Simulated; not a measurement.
# Sr2In2S4O2, PBE: a self-consistent calculation at fixed positions

Program: an electronic-structure code (development build), plane waves with its own PAW datasets. The cell is a known structure type with other elements put in, at an estimated volume, with no exact symmetry. It was generated, and needn't be a real material.

## Input

Lengths are in Å, energies in eV and positions fractional. Keys for the starting density, mixing and convergence are left out.

```yaml
crystal:
  lattice:
    - [4.20204791, -0.0089259, 0.01724793]
    - [-0.00892892, 4.03339943, -0.02919618]
    - [0.05500205, -0.09307069, 13.56012314]
  atoms:
    - { symbol: Sr, position: [0.272137, 0.263872, 0.100766] }
    - { symbol: Sr, position: [0.711939, 0.754083, 0.917383] }
    - { symbol: In, position: [0.202187, 0.278949, 0.598232] }
    - { symbol: In, position: [0.796244, 0.75314, 0.384446] }
    - { symbol: S, position: [0.194689, 0.224857, 0.397552] }
    - { symbol: S, position: [0.721134, 0.809746, 0.587265] }
    - { symbol: S, position: [0.312352, 0.274315, 0.79516] }
    - { symbol: S, position: [0.704431, 0.798357, 0.197784] }
    - { symbol: O, position: [0.701075, 0.221635, 0.992383] }
    - { symbol: O, position: [0.280442, 0.767048, 0.989667] }
kpoints:
  mp_grid: { grid: [4, 5, 2], shift: [0.0, 0.0, 0.5] }
magnetization:
  spin_polarized: false
scf:
  occupations: { method: fermi_dirac }
hamiltonian:
  pseudopotentials: { kind: paw }
  xc: pbe
basis:
  ecutwfc: 420
```

## Result

- Free energy: -23031.5012 eV per cell, -2303.1501 eV per atom (its zero depends on the PAW datasets)
- Energy extrapolated to zero smearing: -23031.3668 eV per cell
- Valence electrons: 82
- k-points at the start of the run: 20
- Spin: not polarised

Electrons near each atom are the smooth valence density's integral over a sphere (radii in Å: Sr 1.40, In 1.40, S 1.32, O 0.95). The spheres may overlap, only waves up to 11 Å⁻¹ are summed, and the values aren't ionic charges.

| Atom | Electrons |
|---|---|
| Sr 1 | 8.11 |
| Sr 2 | 8.46 |
| In 3 | 11.20 |
| In 4 | 11.30 |
| S 5 | 5.24 |
| S 6 | 5.17 |
| S 7 | 5.02 |
| S 8 | 5.19 |
| O 9 | 5.56 |
| O 10 | 5.56 |

Long-wave Fourier components of the smooth valence density, as its integral over the cell times exp(-iG·r), in electrons:

| h k l | d, Å | Re | Im |
|---|---|---|---|
| 0 0 1 | 13.559 | 2.22 | -1.67 |
| 0 0 2 | 6.779 | 18.5 | 1.11 |
| 0 0 3 | 4.520 | 11.9 | 3.45 |
| 1 0 0 | 4.202 | -1.52 | 0.22 |
| 0 1 0 | 4.033 | 2.21 | -0.02 |
| 1 0 1 | 4.023 | -2.77 | -1.43 |
| 1 0 -1 | 4.004 | -17.1 | 2.64 |
| 0 1 -1 | 3.881 | -6.43 | 2.97 |
| 0 1 1 | 3.851 | 8.25 | -0.74 |
| 1 0 2 | 3.585 | -16.4 | 0.92 |
| 1 0 -2 | 3.559 | 15.8 | -1.03 |
| 0 1 -2 | 3.488 | 18.1 | -0.76 |
| 0 1 2 | 3.445 | -15.6 | 1.03 |
| 0 0 4 | 3.390 | -14.2 | 0.07 |

This state isn't known to be the ground state.
